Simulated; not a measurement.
# B4Cu2Al2, a composed functional: a self-consistent calculation at fixed positions

Program: an electronic-structure code (development build), plane waves with its own PAW datasets. The cell is a known structure type with other elements put in, at an estimated volume. It was generated, and needn't be a real material.

## Input

Lengths are in Å, energies in eV and positions fractional. Keys for the starting density, mixing and convergence are left out.

```yaml
crystal:
  lattice:
    - [0.0, 4.465044, 0.0]
    - [4.465044, 0.0, 0.0]
    - [2.232522, 2.232522, -4.341037]
  atoms:
    - { symbol: B, position: [0.375, 0.385, 0.75] }
    - { symbol: B, position: [0.615, 0.125, 0.25] }
    - { symbol: B, position: [0.875, 0.865, 0.75] }
    - { symbol: B, position: [0.135, 0.625, 0.25] }
    - { symbol: Cu, position: [0.0, 0.0, 0.0] }
    - { symbol: Cu, position: [0.75, 0.25, 0.5] }
    - { symbol: Al, position: [0.5, 0.5, 0.0] }
    - { symbol: Al, position: [0.25, 0.75, 0.5] }
kpoints:
  mp_grid: { grid: [3, 3, 3], shift: [0, 0, 0] }
magnetization:
  spin_polarized: false
scf:
  occupations: { method: fermi_dirac }
hamiltonian:
  pseudopotentials: { kind: paw }
  xc:
    exchange: pbe
    correlation: pbe
    exx: { coeff: 0.472, omega: 0.103 }
basis:
  ecutwfc: 420
```

## Result

The hybrid ran on the mesh above. Its free energy and density were then corrected to a 5×5×4 mesh, by adding the change that a PBE run showed between the two meshes.

- Free energy: -14932.1771 eV per cell, -1866.5221 eV per atom (its zero depends on the PAW datasets)
- Valence electrons: 56
- k-points at the start of the run: 6
- Spin: not polarised

Electrons near each atom are the smooth valence density's integral over a sphere (radii in Å: B 1.15, Cu 1.40, Al 1.40). The spheres may overlap, only waves up to 11 Å⁻¹ are summed, and the values aren't ionic charges.

| Atom | Electrons |
|---|---|
| B 1 | 3.06 |
| B 2 | 3.05 |
| B 3 | 3.05 |
| B 4 | 3.06 |
| Cu 5 | 19.33 |
| Cu 6 | 19.33 |
| Al 7 | 3.44 |
| Al 8 | 3.44 |

Long-wave Fourier components of the smooth valence density, as its integral over the cell times exp(-iG·r), in electrons:

| h k l | d, Å | Re | Im |
|---|---|---|---|
| 0 1 0 | 3.971 | 14.7 | -14.7 |
| 0 1 1 | 3.971 | 14.7 | 14.7 |
| 1 0 0 | 3.971 | 14.7 | 14.7 |
| 1 0 1 | 3.971 | 14.7 | -14.7 |
| 1 1 0 | 2.553 | 27.2 | 4.10 |
| 1 1 2 | 2.553 | 27.2 | -4.07 |
| 1 -1 1 | 2.553 | 27.2 | 4.09 |
| 1 -1 -1 | 2.553 | 27.2 | -4.09 |
| 0 1 2 | 2.429 | 13.0 | -13.0 |
| 0 1 -1 | 2.429 | 13.0 | 13.0 |
| 1 0 2 | 2.429 | 13.0 | 13.0 |
| 1 0 -1 | 2.429 | 13.0 | -13.0 |
| 0 2 1 | 2.232 | 22.0 | 0.01 |
| 2 0 1 | 2.232 | 22.0 | 0.01 |

This state isn't known to be the ground state.
